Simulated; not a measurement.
# SmSb, r2SCAN +U: a self-consistent calculation at fixed positions

Program: an electronic-structure code (development build), plane waves with its own PAW datasets. The cell is a known structure type with other elements put in, at an estimated volume. It was generated, and needn't be a real material.

## Input

Lengths are in Å, energies in eV and positions fractional. Keys for the starting density, mixing and convergence are left out.

```yaml
crystal:
  lattice:
    - [0.0, 3.1249556, 3.1249556]
    - [3.1249556, 0.0, 3.1249556]
    - [3.1249556, 3.1249556, 0.0]
  atoms:
    - { symbol: Sm, position: [0.0, 0.0, 0.0], spin: 5.0 }
    - { symbol: Sb, position: [0.5, 0.5, 0.5] }
kpoints:
  mp_grid: { grid: [5, 5, 5], shift: [0.0, 0.0, 0.0] }
magnetization:
  spin_polarized: true
scf:
  occupations: { method: fermi_dirac }
hamiltonian:
  pseudopotentials: { kind: paw }
  xc: r2scan
  hubbard:
    projectors: all-electron-ortho-atomic
    sites: [{ species: Sm, l: f, u_eff: 4.61 }]
basis:
  ecutwfc: 500
```

## Result

- Free energy: -14759.0740 eV per cell, -7379.5370 eV per atom (its zero depends on the PAW datasets)
- Energy extrapolated to zero smearing: -14759.0492 eV per cell
- Valence electrons: 31
- k-points at the start of the run: 63 (the crystal's symmetry wasn't imposed)
- Spin: collinear
- Total spin moment of the cell: about 5.2 μB

Electrons near each atom are the smooth valence density's integral over a sphere (radii in Å: Sm 1.40, Sb 1.40). The spheres may overlap, only waves up to 11 Å⁻¹ are summed, and the values aren't ionic charges. The spin moments are the program's own, from other spheres that don't overlap.

| Atom | Electrons | Spin moment, μB |
|---|---|---|
| Sm 1 | 13.58 | 5.18 |
| Sb 2 | 13.35 | -0.08 |

Eigenvalues of the Hubbard occupation matrices (spin up; spin down):

- Sm 1 4f: 0.03 0.14 1.00 1.00 1.00 1.00 1.00; 0.00 0.00 0.00 0.00 0.01 0.01 0.01

Long-wave Fourier components of the smooth valence density, as its integral over the cell times exp(-iG·r), in electrons:

| h k l | d, Å | Re | Im |
|---|---|---|---|
| 0 0 1 | 3.608 | -0.27 | 0.00 |
| 0 1 0 | 3.608 | -0.27 | 0.00 |
| 1 0 0 | 3.608 | -0.27 | 0.00 |
| 1 1 1 | 3.608 | -0.27 | 0.00 |
| 0 1 1 | 3.125 | 18.1 | 0.00 |
| 1 0 1 | 3.125 | 18.1 | 0.00 |
| 1 1 0 | 3.125 | 18.1 | 0.00 |
| 0 1 -1 | 2.210 | 12.5 | 0.00 |
| 1 0 -1 | 2.210 | 12.5 | 0.00 |
| 1 1 2 | 2.210 | 12.5 | 0.00 |
| 1 2 1 | 2.210 | 12.5 | 0.00 |
| 1 -1 0 | 2.210 | 12.5 | 0.00 |
| 2 1 1 | 2.210 | 12.5 | 0.00 |
| 0 1 2 | 1.884 | -0.79 | 0.00 |

This state isn't known to be the ground state. An open f shell has many self-consistent states, and a run often ends in a higher one.
